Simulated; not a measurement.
# FeMnTi, LDA with spin-orbit coupling: a self-consistent calculation at fixed positions

Program: an electronic-structure code (development build), plane waves with its own PAW datasets. The cell is a known structure type with other elements put in, at an estimated volume, with no exact symmetry. It was generated, and needn't be a real material.

## Input

Lengths are in Å, energies in eV and positions fractional. Keys for the starting density, mixing and convergence are left out.

```yaml
crystal:
  lattice:
    - [2.71899687, 0.01224891, -0.03471763]
    - [-1.38739082, 2.27483951, -0.12858599]
    - [0.10423332, -0.14484332, 6.49142552]
  atoms:
    - { symbol: Fe, position: [0.012268056, 0.99416414, 0.993499936], spin: 3.26, spin_axis: [-0.48952, -0.10339, -0.86584] }
    - { symbol: Mn, position: [0.320633339, 0.66321768, 0.327380808], spin: 3.66, spin_axis: [0.04411, -0.76395, 0.64376] }
    - { symbol: Ti, position: [0.687126183, 0.324217041, 0.678747493] }
kpoints:
  mp_grid: { grid: [8, 8, 3], shift: [0.5, 0.0, 0.5] }
magnetization:
  noncollinear: true
  spin_orbit: true
scf:
  occupations: { method: methfessel_paxton, width: 0.1114 }
hamiltonian:
  pseudopotentials: { kind: paw_fr }
  xc: lda
basis:
  ecutwfc: 420
```

## Result

The moments were held by a constraint that the input above leaves out: spin_locking {"lock_directions": true}.

- Free energy: -10710.9861 eV per cell, -3570.3287 eV per atom (its zero depends on the PAW datasets)
- Energy extrapolated to zero smearing: -10710.9864 eV per cell
- Valence electrons: 43
- k-points at the start of the run: 192
- Spin: spinor wavefunctions
- Total spin moment of the cell: about (-0.7, -1.4, -0.4) μB

Electrons near each atom are the smooth valence density's integral over a sphere (radii in Å: Fe 1.40, Mn 1.40, Ti 1.40). The spheres may overlap, only waves up to 11 Å⁻¹ are summed, and the values aren't ionic charges. The spin moments are the program's own, under a smooth weight round each atom that overlaps its neighbours', so an atom can show some of a neighbour's spin and they needn't add up to the total.

| Atom | Electrons | Spin moment (x, y, z), μB |
|---|---|---|
| Fe 1 | 15.83 | -0.83, -0.18, -1.47 |
| Mn 2 | 14.58 | 0.07, -1.27, 1.06 |
| Ti 3 | 11.36 | 0.04, 0.09, 0.00 |

Long-wave Fourier components of the smooth valence density, as its integral over the cell times exp(-iG·r), in electrons:

| h k l | d, Å | Re | Im |
|---|---|---|---|
| 0 0 1 | 6.470 | 3.74 | -1.97 |
| 0 0 2 | 3.235 | 0.92 | 3.95 |
| 1 -1 0 | 2.342 | 1.04 | 1.72 |
| 1 0 0 | 2.328 | 3.65 | -3.18 |
| 0 1 0 | 2.277 | 2.50 | 2.54 |
| 1 -1 1 | 2.235 | 22.8 | -1.31 |
| 1 0 -1 | 2.220 | 22.8 | -1.02 |
| 0 1 -1 | 2.208 | 1.66 | -2.80 |
| 1 -1 -1 | 2.170 | 2.89 | -3.62 |
| 1 0 1 | 2.162 | 0.67 | 2.20 |
| 0 0 3 | 2.156 | 21.9 | 0.80 |
| 0 1 1 | 2.092 | 21.5 | 1.04 |
| 0 1 -2 | 1.943 | 19.8 | 0.21 |
| 1 -1 2 | 1.940 | 4.48 | -2.33 |
